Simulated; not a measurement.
# NMnCa3, HSE06: a self-consistent calculation at fixed positions

Program: an electronic-structure code (development build), plane waves with its own PAW datasets. The cell is a known structure type with other elements put in, at an estimated volume. It was generated, and needn't be a real material.

## Input

Lengths are in Å, energies in eV and positions fractional. Keys for the starting density, mixing and convergence are left out.

```yaml
crystal:
  lattice:
    - [4.772161, 0.0, 0.0]
    - [0.0, 4.772161, 0.0]
    - [0.0, 0.0, 4.772161]
  atoms:
    - { symbol: "N", position: [0.0, 0.0, 0.0] }
    - { symbol: Mn, position: [0.5, 0.5, 0.5], spin: 4.5 }
    - { symbol: Ca, position: [0.0, 0.5, 0.5] }
    - { symbol: Ca, position: [0.5, 0.0, 0.5] }
    - { symbol: Ca, position: [0.5, 0.5, 0.0] }
kpoints:
  mp_grid: { grid: [4, 4, 4], shift: [0, 0, 0] }
magnetization:
  spin_polarized: true
scf:
  occupations: { method: fermi_dirac, width: 0.0114 }
hamiltonian:
  pseudopotentials: { kind: paw }
  xc: hse06
basis:
  ecutwfc: 420
```

## Result

- Free energy: -9725.6509 eV per cell, -1945.1302 eV per atom (its zero depends on the PAW datasets)
- Energy extrapolated to zero smearing: -9725.6509 eV per cell
- Valence electrons: 50
- k-points at the start of the run: 10
- Spin: collinear
- Total spin moment of the cell: about 2.1 μB

Electrons near each atom are the smooth valence density's integral over a sphere (radii in Å: N 1.02, Mn 1.40, Ca 1.40). The spheres may overlap, only waves up to 11 Å⁻¹ are summed, and the values aren't ionic charges. The spin moments are the program's own, from other spheres that don't overlap.

| Atom | Electrons | Spin moment, μB |
|---|---|---|
| N 1 | 4.30 | 0.21 |
| Mn 2 | 15.16 | 2.27 |
| Ca 3 | 8.73 | -0.03 |
| Ca 4 | 8.73 | -0.03 |
| Ca 5 | 8.73 | -0.03 |

Long-wave Fourier components of the smooth valence density, as its integral over the cell times exp(-iG·r), in electrons:

| h k l | d, Å | Re | Im |
|---|---|---|---|
| 0 0 1 | 4.772 | -16.0 | 0.00 |
| 0 1 0 | 4.772 | -16.0 | 0.00 |
| 1 0 0 | 4.772 | -16.0 | 0.00 |
| 0 1 1 | 3.374 | 9.06 | 0.00 |
| 0 1 -1 | 3.374 | 9.06 | 0.00 |
| 1 0 1 | 3.374 | 9.06 | 0.00 |
| 1 0 -1 | 3.374 | 9.06 | 0.00 |
| 1 1 0 | 3.374 | 9.06 | 0.00 |
| 1 -1 0 | 3.374 | 9.06 | 0.00 |
| 1 1 1 | 2.755 | 8.74 | 0.00 |
| 1 1 -1 | 2.755 | 8.74 | 0.00 |
| 1 -1 1 | 2.755 | 8.73 | 0.00 |
| 1 -1 -1 | 2.755 | 8.73 | 0.00 |
| 0 0 2 | 2.386 | 24.9 | 0.00 |

This state isn't known to be the ground state.
